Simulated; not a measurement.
# SnNa2Cl6, r2SCANh: a self-consistent calculation at fixed positions

Program: an electronic-structure code (development build), plane waves with its own PAW datasets. The cell is a known structure type with other elements put in, at an estimated volume. It was generated, and needn't be a real material.

## Input

Lengths are in Å, energies in eV and positions fractional. Keys for the starting density, mixing and convergence are left out.

```yaml
crystal:
  lattice:
    - [0.0, 4.80095, 4.80095]
    - [4.80095, 0.0, 4.80095]
    - [4.80095, 4.80095, 0.0]
  atoms:
    - { symbol: Sn, position: [0.0, 0.0, 0.0] }
    - { symbol: Na, position: [0.25, 0.25, 0.25] }
    - { symbol: Na, position: [0.75, 0.75, 0.75] }
    - { symbol: Cl, position: [0.755, 0.245, 0.245] }
    - { symbol: Cl, position: [0.245, 0.755, 0.245] }
    - { symbol: Cl, position: [0.245, 0.755, 0.755] }
    - { symbol: Cl, position: [0.755, 0.245, 0.755] }
    - { symbol: Cl, position: [0.245, 0.245, 0.755] }
    - { symbol: Cl, position: [0.755, 0.755, 0.245] }
kpoints:
  mp_grid: { grid: [2, 2, 2], shift: [0, 0, 0] }
magnetization:
  spin_polarized: false
scf:
  occupations: { method: cold, width: 0.0251 }
hamiltonian:
  pseudopotentials: { kind: paw }
  xc: r2scanh
basis:
  ecutwfc: 500
```

## Result

The hybrid ran on the mesh above. Its free energy and density were then corrected to a 3×3×3 mesh, by adding the change that an r2SCAN run showed between the two meshes.

- Free energy: -15529.5321 eV per cell, -1725.5036 eV per atom (its zero depends on the PAW datasets)
- Valence electrons: 74
- k-points at the start of the run: 3
- Spin: not polarised

Electrons near each atom are the smooth valence density's integral over a sphere (radii in Å: Sn 1.40, Na 1.40, Cl 1.28). The spheres may overlap, only waves up to 11 Å⁻¹ are summed, and the values aren't ionic charges.

| Atom | Electrons |
|---|---|
| Sn 1 | 12.55 |
| Na 2 | 8.05 |
| Na 3 | 8.05 |
| Cl 4 | 6.29 |
| Cl 5 | 6.29 |
| Cl 6 | 6.29 |
| Cl 7 | 6.29 |
| Cl 8 | 6.29 |
| Cl 9 | 6.29 |

Long-wave Fourier components of the smooth valence density, as its integral over the cell times exp(-iG·r), in electrons:

| h k l | d, Å | Re | Im |
|---|---|---|---|
| 0 0 1 | 5.544 | 12.5 | 0.00 |
| 0 1 0 | 5.544 | 12.5 | 0.00 |
| 1 0 0 | 5.544 | 12.5 | 0.00 |
| 1 1 1 | 5.544 | 12.5 | 0.00 |
| 0 1 1 | 4.801 | 6.35 | 0.00 |
| 1 0 1 | 4.801 | 6.35 | 0.00 |
| 1 1 0 | 4.801 | 6.35 | 0.00 |
| 1 1 2 | 3.395 | 14.3 | 0.00 |
| 1 -1 0 | 3.395 | 14.3 | 0.00 |
| 0 1 -1 | 3.395 | 14.3 | 0.00 |
| 1 0 -1 | 3.395 | 14.3 | 0.00 |
| 1 2 1 | 3.395 | 14.3 | 0.00 |
| 2 1 1 | 3.395 | 14.3 | 0.00 |
| 0 1 2 | 2.895 | 7.59 | 0.00 |

This state isn't known to be the ground state.
